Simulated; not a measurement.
# Mg6Ge4, a composed functional: a self-consistent calculation at fixed positions

Program: an electronic-structure code (development build), plane waves with its own PAW datasets. The cell is a known structure type with other elements put in, then strained and with its atoms displaced. It was generated, and needn't be a real material.

## Input

Lengths are in Å, energies in eV and positions fractional. Keys for the starting density, mixing and convergence are left out.

```yaml
crystal:
  lattice:
    - [6.111522, -0.035449, 0.062383]
    - [-0.035449, 6.035009, -0.028413]
    - [0.062383, -0.028413, 6.005896]
  atoms:
    - { symbol: Mg, position: [0.009264, 0.533181, 0.500311] }
    - { symbol: Mg, position: [0.000139, 0.500099, 0.957411] }
    - { symbol: Mg, position: [0.528795, 0.002391, 0.477165] }
    - { symbol: Mg, position: [0.993218, 0.965846, 0.52356] }
    - { symbol: Mg, position: [0.505458, 0.00252, 0.983024] }
    - { symbol: Mg, position: [0.473932, 0.493815, 0.016418] }
    - { symbol: Ge, position: [0.254956, 0.275668, 0.254016] }
    - { symbol: Ge, position: [0.278427, 0.782157, 0.742717] }
    - { symbol: Ge, position: [0.699278, 0.783454, 0.246488] }
    - { symbol: Ge, position: [0.723393, 0.280264, 0.776432] }
kpoints:
  mp_grid: { grid: [3, 3, 3], shift: [0.5, 0.0, 0.5] }
magnetization:
  spin_polarized: false
scf:
  occupations: { method: fermi_dirac, width: 0.0845 }
  lower_state_search: "off"
hamiltonian:
  pseudopotentials: { kind: paw }
  xc: { exchange: r2scan, correlation: pbe }
basis:
  ecutwfc: 500
```

## Result

- Free energy: -28765.1462 eV per cell, -2876.5146 eV per atom (its zero depends on the PAW datasets)
- Energy extrapolated to zero smearing: -28765.1265 eV per cell
- Valence electrons: 116
- k-points at the start of the run: 14
- Spin: not polarised

Electrons near each atom are the smooth valence density's integral over a sphere (radii in Å: Mg 1.40, Ge 1.40). The spheres may overlap, only waves up to 11 Å⁻¹ are summed, and the values aren't ionic charges.

| Atom | Electrons |
|---|---|
| Mg 1 | 9.00 |
| Mg 2 | 9.03 |
| Mg 3 | 9.35 |
| Mg 4 | 8.99 |
| Mg 5 | 9.28 |
| Mg 6 | 9.27 |
| Ge 7 | 13.04 |
| Ge 8 | 13.17 |
| Ge 9 | 13.18 |
| Ge 10 | 13.12 |

Long-wave Fourier components of the smooth valence density, as its integral over the cell times exp(-iG·r), in electrons:

| h k l | d, Å | Re | Im |
|---|---|---|---|
| 1 0 0 | 6.110 | -8.56 | -0.28 |
| 0 1 0 | 6.035 | 0.76 | 2.94 |
| 0 0 1 | 6.005 | 1.28 | 2.25 |
| 1 0 1 | 4.327 | -17.2 | 5.11 |
| 1 -1 0 | 4.319 | -17.3 | 2.95 |
| 0 1 -1 | 4.276 | -15.6 | -4.74 |
| 1 1 0 | 4.269 | -16.7 | 4.25 |
| 1 0 -1 | 4.240 | -16.3 | -3.93 |
| 0 1 1 | 4.237 | -16.6 | -6.44 |
| 1 -1 1 | 3.542 | 10.1 | -39.9 |
| 1 1 1 | 3.492 | 6.49 | 36.3 |
| 1 -1 -1 | 3.471 | -12.1 | 42.9 |
| 1 1 -1 | 3.467 | -3.72 | -42.9 |
| 2 0 0 | 3.055 | 5.71 | -6.01 |

This state isn't known to be the ground state.
